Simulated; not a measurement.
# CrFe, PBEsol: a self-consistent calculation at fixed positions

Program: an electronic-structure code (development build), plane waves with its own PAW datasets. The cell is a known structure type with other elements put in, at an estimated volume. It was generated, and needn't be a real material.

## Input

Lengths are in Å, energies in eV and positions fractional. Keys for the starting density, mixing and convergence are left out.

```yaml
crystal:
  lattice:
    - [3.67841216, 1.83920608, 1.83920608]
    - [1.83920608, 3.67841216, 1.83920608]
    - [1.83920608, 1.83920608, 3.67841216]
  atoms:
    - { symbol: Cr, position: [0.0, 0.0, 0.0], spin: 1.97, spin_axis: [0.0, 0.0, 1.0] }
    - { symbol: Fe, position: [0.5, 0.5, 0.5], spin: 2.62, spin_axis: [0.86603, 0.0, -0.5] }
kpoints:
  mp_grid: { grid: [8, 8, 8], shift: [0.5, 0.5, 0.5] }
magnetization:
  noncollinear: true
  spin_orbit: false
scf:
  occupations: { method: fermi_dirac, width: 0.0262 }
hamiltonian:
  pseudopotentials: { kind: paw }
  xc: pbesol
basis:
  ecutwfc: 420
```

## Result

The moments were held by a constraint that the input above leaves out: spin_locking {"lock_directions": true}.

- Free energy: -7797.3622 eV per cell, -3898.6811 eV per atom (its zero depends on the PAW datasets)
- Energy extrapolated to zero smearing: -7797.3588 eV per cell
- Valence electrons: 30
- k-points at the start of the run: 60
- Spin: spinor wavefunctions
- Total spin moment of the cell: about (1.1, 0.0, -0.3) μB

Electrons near each atom are the smooth valence density's integral over a sphere (radii in Å: Cr 1.40, Fe 1.40). The spheres may overlap, only waves up to 11 Å⁻¹ are summed, and the values aren't ionic charges. The spin moments are the program's own, under a smooth weight round each atom that overlaps its neighbours', so an atom can show some of a neighbour's spin and they needn't add up to the total.

| Atom | Electrons | Spin moment (x, y, z), μB |
|---|---|---|
| Cr 1 | 13.66 | 0.00, 0.00, 0.28 |
| Fe 2 | 15.88 | 1.11, 0.00, -0.64 |

Long-wave Fourier components of the smooth valence density, as its integral over the cell times exp(-iG·r), in electrons:

| h k l | d, Å | Re | Im |
|---|---|---|---|
| 1 1 1 | 4.247 | -2.09 | 0.00 |
| 0 1 0 | 2.218 | -1.92 | 0.00 |
| 1 0 0 | 2.218 | -1.92 | 0.00 |
| 0 0 1 | 2.218 | -1.92 | 0.00 |
| 0 1 1 | 2.124 | 15.8 | 0.00 |
| 2 2 2 | 2.124 | 15.8 | 0.00 |
| 1 0 1 | 2.124 | 15.8 | 0.00 |
| 1 1 0 | 2.124 | 15.8 | 0.00 |
| 1 2 1 | 1.839 | 13.5 | 0.00 |
| 2 1 1 | 1.839 | 13.5 | 0.00 |
| 1 1 2 | 1.839 | 13.5 | 0.00 |
| 1 2 2 | 1.688 | -1.59 | 0.00 |
| 2 2 1 | 1.688 | -1.59 | 0.00 |
| 2 1 2 | 1.688 | -1.59 | 0.00 |
